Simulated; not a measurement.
# La2S4Rb2, LDA: a self-consistent calculation at fixed positions

Program: an electronic-structure code (development build), plane waves with its own PAW datasets. The cell is a known structure type with other elements put in, at an estimated volume, with no exact symmetry. It was generated, and needn't be a real material.

## Input

Lengths are in Å, energies in eV and positions fractional. Keys for the starting density, mixing and convergence are left out.

```yaml
crystal:
  lattice:
    - [6.45308714, 3.75894546, -0.01774046]
    - [-2.13443625, 3.73020533, 0.00651489]
    - [-2.16430993, 1.23953688, 7.66659574]
  atoms:
    - { symbol: La, position: [0.21582, 0.223372, 0.470283] }
    - { symbol: La, position: [0.759376, 0.79708, 0.495091] }
    - { symbol: S, position: [0.124559, 0.50561, 0.697696] }
    - { symbol: S, position: [0.653399, 0.161707, 0.678091] }
    - { symbol: S, position: [0.411102, 0.741519, 0.271163] }
    - { symbol: S, position: [0.880334, 0.387336, 0.311848] }
    - { symbol: Rb, position: [0.027079, 0.074053, 0.007782] }
    - { symbol: Rb, position: [0.468764, 0.426239, 0.99593] }
kpoints:
  mp_grid: { grid: [3, 4, 3], shift: [0.0, 0.5, 0.0] }
magnetization:
  spin_polarized: false
scf:
  occupations: { method: cold, width: 0.0131 }
  lower_state_search: "off"
hamiltonian:
  pseudopotentials: { kind: paw }
  xc: lda
total_charge: 2
basis:
  ecutwfc: 420
```

## Result

- Free energy: -21994.9907 eV per cell, -2749.3738 eV per atom (its zero depends on the PAW datasets)
- Energy extrapolated to zero smearing: -21994.9905 eV per cell
- Valence electrons: 62
- k-points at the start of the run: 18
- Spin: not polarised

Electrons near each atom are the smooth valence density's integral over a sphere (radii in Å: La 1.40, S 1.32, Rb 1.40). The spheres may overlap, only waves up to 11 Å⁻¹ are summed, and the values aren't ionic charges.

| Atom | Electrons |
|---|---|
| La 1 | 8.14 |
| La 2 | 8.16 |
| S 3 | 5.19 |
| S 4 | 5.11 |
| S 5 | 5.09 |
| S 6 | 5.26 |
| Rb 7 | 7.43 |
| Rb 8 | 7.43 |

Long-wave Fourier components of the smooth valence density, as its integral over the cell times exp(-iG·r), in electrons:

| h k l | d, Å | Re | Im |
|---|---|---|---|
| 0 0 1 | 7.660 | -9.32 | -2.50 |
| 1 0 0 | 7.366 | 2.56 | -1.14 |
| 1 0 -1 | 5.810 | -1.84 | -5.21 |
| 1 0 1 | 4.919 | -3.50 | -3.36 |
| 0 1 1 | 4.141 | 2.28 | -2.66 |
| 0 1 0 | 4.135 | -2.43 | -7.19 |
| 0 0 2 | 3.830 | 10.3 | 0.57 |
| 1 1 0 | 3.689 | -1.04 | -0.62 |
| 2 0 0 | 3.683 | 0.21 | -1.49 |
| 1 -1 -1 | 3.668 | 2.59 | -0.65 |
| 1 0 -2 | 3.654 | 0.59 | -1.83 |
| 2 0 -1 | 3.556 | 7.65 | 4.39 |
| 1 1 1 | 3.554 | 6.18 | -1.94 |
| 1 -1 0 | 3.527 | 8.91 | 6.55 |

This state isn't known to be the ground state.
